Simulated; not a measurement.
# RbF3V, PBE with spin-orbit coupling: a self-consistent calculation at fixed positions

Program: an electronic-structure code (development build), plane waves with its own PAW datasets. The cell is strained, with displaced atoms. It was generated, and needn't be a real material.

## Input

Lengths are in Å, energies in eV and positions fractional. Keys for the starting density, mixing and convergence are left out.

```yaml
crystal:
  lattice:
    - [4.229461, 0.023623, 0.025666]
    - [0.023623, 4.251699, 0.018772]
    - [0.025666, 0.018772, 4.228536]
  atoms:
    - { symbol: Rb, position: [0.985426, 0.010997, 0.996095] }
    - { symbol: F, position: [0.500104, 0.480839, 0.989932] }
    - { symbol: F, position: [0.0015, 0.502444, 0.510973] }
    - { symbol: F, position: [0.537108, 0.996175, 0.512118] }
    - { symbol: V, position: [0.495513, 0.500393, 0.517699], spin: 2, spin_axis: [0.55607, -0.2036, -0.80581] }
kpoints:
  mp_grid: { grid: [4, 4, 4], shift: [0.0, 0.5, 0.0] }
magnetization:
  noncollinear: true
  spin_orbit: true
scf:
  occupations: { method: fermi_dirac, width: 0.0115 }
hamiltonian:
  pseudopotentials: { kind: paw_fr }
  xc: pbe
basis:
  ecutwfc: 420
```

## Result

- Free energy: -8610.1005 eV per cell, -1722.0201 eV per atom (its zero depends on the PAW datasets)
- Energy extrapolated to zero smearing: -8610.1005 eV per cell
- Valence electrons: 43
- k-points at the start of the run: 64
- Spin: spinor wavefunctions
- Total spin moment of the cell: about (1.6, -0.7, -2.5) μB

Electrons near each atom are the smooth valence density's integral over a sphere (radii in Å: Rb 1.40, F 0.96, V 1.40). The spheres may overlap, only waves up to 11 Å⁻¹ are summed, and the values aren't ionic charges. The spin moments are the program's own, under a smooth weight round each atom that overlaps its neighbours', so an atom can show some of a neighbour's spin and they needn't add up to the total.

| Atom | Electrons | Spin moment (x, y, z), μB |
|---|---|---|
| Rb 1 | 7.48 | 0.00, 0.00, 0.00 |
| F 2 | 6.73 | 0.11, -0.05, -0.17 |
| F 3 | 6.72 | 0.10, -0.04, -0.16 |
| F 4 | 6.72 | 0.09, -0.04, -0.15 |
| V 5 | 12.16 | 1.25, -0.55, -1.98 |

Long-wave Fourier components of the smooth valence density, as its integral over the cell times exp(-iG·r), in electrons:

| h k l | d, Å | Re | Im |
|---|---|---|---|
| 0 1 0 | 4.251 | -10.4 | -0.89 |
| 1 0 0 | 4.229 | -10.3 | 1.65 |
| 0 0 1 | 4.228 | -10.4 | 2.58 |
| 1 1 0 | 3.015 | 7.15 | 2.27 |
| 0 1 1 | 3.011 | 7.09 | -2.34 |
| 1 0 1 | 3.008 | 6.77 | -1.82 |
| 0 1 -1 | 2.985 | 6.96 | -0.05 |
| 1 -1 0 | 2.982 | 7.07 | 1.63 |
| 1 0 -1 | 2.972 | 6.82 | 0.61 |
| 1 1 1 | 2.472 | 10.1 | -0.17 |
| 1 -1 1 | 2.439 | 9.96 | -1.03 |
| 1 1 -1 | 2.438 | 10.3 | -1.16 |
| 1 -1 -1 | 2.434 | 10.1 | -2.02 |
| 0 2 0 | 2.126 | 21.1 | 0.76 |

This state isn't known to be the ground state.
